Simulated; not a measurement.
# H4Ti2Hg2, r2SCAN: a self-consistent calculation at fixed positions

Program: an electronic-structure code (development build), plane waves with its own PAW datasets. The cell is a known structure type with other elements put in, at an estimated volume. It was generated, and needn't be a real material.

## Input

Lengths are in Å, energies in eV and positions fractional. Keys for the starting density, mixing and convergence are left out.

```yaml
crystal:
  lattice:
    - [5.302837, 0.0, 0.0]
    - [-0.649327, 5.25045, 0.0]
    - [0.0, 0.0, 3.193191]
  atoms:
    - { symbol: H, position: [0.0, 0.0, 0.0] }
    - { symbol: Ti, position: [0.274, 0.231, 0.5] }
    - { symbol: Ti, position: [0.726, 0.769, 0.5] }
    - { symbol: H, position: [0.5, 0.0, 0.0] }
    - { symbol: H, position: [0.0, 0.5, 0.5] }
    - { symbol: H, position: [0.5, 0.5, 0.0] }
    - { symbol: Hg, position: [0.2, 0.736, 0.0] }
    - { symbol: Hg, position: [0.8, 0.264, 0.0] }
kpoints:
  mp_grid: { grid: [4, 4, 6], shift: [0.5, 0.0, 0.5] }
magnetization:
  spin_polarized: false
scf:
  occupations: { method: fermi_dirac, width: 0.0457 }
  lower_state_search: "off"
hamiltonian:
  pseudopotentials: { kind: paw }
  xc: r2scan
basis:
  ecutwfc: 500
```

## Result

- Free energy: -32724.7983 eV per cell, -4090.5998 eV per atom (its zero depends on the PAW datasets)
- Energy extrapolated to zero smearing: -32724.7878 eV per cell
- Valence electrons: 68
- k-points at the start of the run: 24
- Spin: not polarised

Electrons near each atom are the smooth valence density's integral over a sphere (radii in Å: H 0.66, Ti 1.40, Hg 1.40). The spheres may overlap, only waves up to 11 Å⁻¹ are summed, and the values aren't ionic charges.

| Atom | Electrons |
|---|---|
| H 1 | 0.65 |
| Ti 2 | 10.66 |
| Ti 3 | 10.66 |
| H 4 | 0.61 |
| H 5 | 0.63 |
| H 6 | 0.59 |
| Hg 7 | 18.83 |
| Hg 8 | 18.83 |

Long-wave Fourier components of the smooth valence density, as its integral over the cell times exp(-iG·r), in electrons:

| h k l | d, Å | Re | Im |
|---|---|---|---|
| 1 0 0 | 5.263 | 7.49 | 0.00 |
| 0 1 0 | 5.250 | -0.64 | 0.00 |
| 1 -1 0 | 3.969 | -12.5 | 0.00 |
| 1 1 0 | 3.508 | 9.50 | 0.00 |
| 0 0 1 | 3.193 | 12.3 | 0.00 |
| 1 0 1 | 2.730 | 7.88 | 0.00 |
| 1 0 -1 | 2.730 | 7.88 | 0.00 |
| 0 1 1 | 2.728 | -2.40 | 0.00 |
| 0 1 -1 | 2.728 | -2.40 | 0.00 |
| 2 0 0 | 2.631 | -28.0 | 0.00 |
| 0 2 0 | 2.625 | -32.1 | 0.00 |
| 1 -1 1 | 2.488 | -31.0 | 0.00 |
| 1 -1 -1 | 2.488 | -31.0 | 0.00 |
| 2 -1 0 | 2.477 | -15.7 | 0.00 |

This state isn't known to be the ground state.
